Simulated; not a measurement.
# PrAu2Si2Ca2Mn2Bi4, PBE: a self-consistent calculation at fixed positions

Program: an electronic-structure code (development build), plane waves with its own PAW datasets. The cell is a stack of two films. It was generated, and needn't be a real material.

## Input

Lengths are in Å, energies in eV and positions fractional. Keys for the starting density, mixing and convergence are left out.

```yaml
crystal:
  lattice:
    - [4.394619, 0.049347, 0.029389]
    - [-0.049347, -4.343168, 0.0474]
    - [0.113123, -0.182452, 16.915495]
  atoms:
    - { symbol: Pr, position: [0.324318, 0.769327, 0.0569] }
    - { symbol: Au, position: [0.732335, 0.778215, 0.207109] }
    - { symbol: Au, position: [0.265832, 0.249966, 0.196469] }
    - { symbol: Si, position: [0.781221, 0.240174, 0.150274] }
    - { symbol: Si, position: [0.291077, 0.753349, 0.243848] }
    - { symbol: Ca, position: [0.246337, 0.178441, 0.371281] }
    - { symbol: Ca, position: [0.740105, 0.742952, 0.742022] }
    - { symbol: Mn, position: [0.729366, 0.208902, 0.559058] }
    - { symbol: Mn, position: [0.287168, 0.752876, 0.552299] }
    - { symbol: Bi, position: [0.764377, 0.265068, 0.883297] }
    - { symbol: Bi, position: [0.298008, 0.816528, 0.884945] }
    - { symbol: Bi, position: [0.260524, 0.221282, 0.676804] }
    - { symbol: Bi, position: [0.768004, 0.740633, 0.460989] }
kpoints:
  mp_grid: { grid: [4, 4, 1], shift: [0.5, 0.5, 0.5] }
magnetization:
  spin_polarized: false
scf:
  occupations: { method: fermi_dirac }
  lower_state_search: "off"
hamiltonian:
  pseudopotentials: { kind: paw }
  xc: pbe
basis:
  ecutwfc: 420
```

## Result

- Free energy: -95517.8494 eV per cell, -7347.5269 eV per atom (its zero depends on the PAW datasets)
- Energy extrapolated to zero smearing: -95517.4052 eV per cell
- Valence electrons: 169
- k-points at the start of the run: 8
- Spin: not polarised

Electrons near each atom are the smooth valence density's integral over a sphere (radii in Å: Pr 1.40, Au 1.40, Si 1.40, Ca 1.40, Mn 1.40, Bi 1.40). The spheres may overlap, only waves up to 11 Å⁻¹ are summed, and the values aren't ionic charges.

| Atom | Electrons |
|---|---|
| Pr 1 | 10.45 |
| Au 2 | 18.47 |
| Au 3 | 18.45 |
| Si 4 | 4.00 |
| Si 5 | 4.62 |
| Ca 6 | 8.43 |
| Ca 7 | 8.49 |
| Mn 8 | 14.17 |
| Mn 9 | 14.19 |
| Bi 10 | 12.94 |
| Bi 11 | 13.08 |
| Bi 12 | 12.91 |
| Bi 13 | 13.04 |

Long-wave Fourier components of the smooth valence density, as its integral over the cell times exp(-iG·r), in electrons:

| h k l | d, Å | Re | Im |
|---|---|---|---|
| 0 0 1 | 16.911 | -8.55 | -5.09 |
| 0 0 2 | 8.456 | -5.73 | -18.7 |
| 0 0 3 | 5.637 | -41.1 | 32.6 |
| 1 0 0 | 4.394 | -13.7 | -6.99 |
| 0 1 0 | 4.342 | 14.7 | 8.58 |
| 1 0 1 | 4.267 | -6.39 | -7.38 |
| 1 0 -1 | 4.238 | 1.25 | -7.40 |
| 0 0 4 | 4.228 | -1.67 | 21.1 |
| 0 1 1 | 4.228 | 3.29 | 2.31 |
| 0 1 -1 | 4.183 | -5.93 | 2.90 |
| 1 0 2 | 3.921 | -10.6 | 8.63 |
| 0 1 2 | 3.897 | -4.13 | 12.9 |
| 1 0 -2 | 3.877 | 7.46 | -2.57 |
| 0 1 -2 | 3.828 | 3.82 | 12.5 |

This state isn't known to be the ground state.
